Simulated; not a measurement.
# Ge2W, PBE with spin-orbit coupling: a self-consistent calculation at fixed positions

Program: an electronic-structure code (development build), plane waves with its own PAW datasets. The cell matches entry 1533014 of the Crystallography Open Database, at 1.036 times its volume per atom.

## Input

Lengths are in Å, energies in eV and positions fractional. Keys for the starting density, mixing and convergence are left out.

```yaml
crystal:
  lattice:
    - [-1.67948078, 1.67948078, 4.14406823]
    - [1.67948078, -1.67948078, 4.14406823]
    - [1.67948078, 1.67948078, -4.14406823]
  atoms:
    - { symbol: Ge, position: [0.3333, 0.3333, 0.0] }
    - { symbol: Ge, position: [0.6667, 0.6667, 0.0] }
    - { symbol: W, position: [0.0, 0.0, 0.0], spin: 1, spin_axis: [0.35162, 0.35162, -0.8676] }
kpoints:
  mp_grid: { grid: [6, 6, 7], shift: [0.5, 0.5, 0.5] }
magnetization:
  noncollinear: true
  spin_orbit: true
scf:
  occupations: { method: fermi_dirac }
hamiltonian:
  pseudopotentials: { kind: paw_fr }
  xc: pbe
basis:
  ecutwfc: 420
```

## Result

- Free energy: -18999.3641 eV per cell, -6333.1214 eV per atom (its zero depends on the PAW datasets)
- Energy extrapolated to zero smearing: -18999.3494 eV per cell
- Valence electrons: 42
- k-points at the start of the run: 75
- Spin: spinor wavefunctions, with every site's spin moment under 0.01 μB

Electrons near each atom are the smooth valence density's integral over a sphere (radii in Å: Ge 1.40, W 1.40). The spheres may overlap, only waves up to 11 Å⁻¹ are summed, and the values aren't ionic charges.

| Atom | Electrons |
|---|---|
| Ge 1 | 13.24 |
| Ge 2 | 13.24 |
| W 3 | 12.48 |

Long-wave Fourier components of the smooth valence density, as its integral over the cell times exp(-iG·r), in electrons:

| h k l | d, Å | Re | Im |
|---|---|---|---|
| 1 1 -1 | 4.144 | -1.46 | 0.00 |
| 0 1 0 | 3.113 | -2.21 | 0.00 |
| 0 1 -1 | 3.113 | -2.21 | 0.00 |
| 1 0 0 | 3.113 | -2.21 | 0.00 |
| 1 0 -1 | 3.113 | -2.21 | 0.00 |
| 0 0 1 | 2.375 | 21.9 | 0.00 |
| 1 -1 0 | 2.375 | 21.9 | 0.00 |
| 2 1 -2 | 2.134 | 19.7 | 0.00 |
| 1 2 -2 | 2.134 | 19.7 | 0.00 |
| 1 2 -1 | 2.134 | 19.7 | 0.00 |
| 2 1 -1 | 2.134 | 19.7 | 0.00 |
| 2 2 -2 | 2.072 | -3.47 | 0.00 |
| 0 2 -1 | 2.061 | -3.37 | 0.00 |
| 1 1 0 | 2.061 | -3.37 | 0.00 |

This state isn't known to be the ground state.
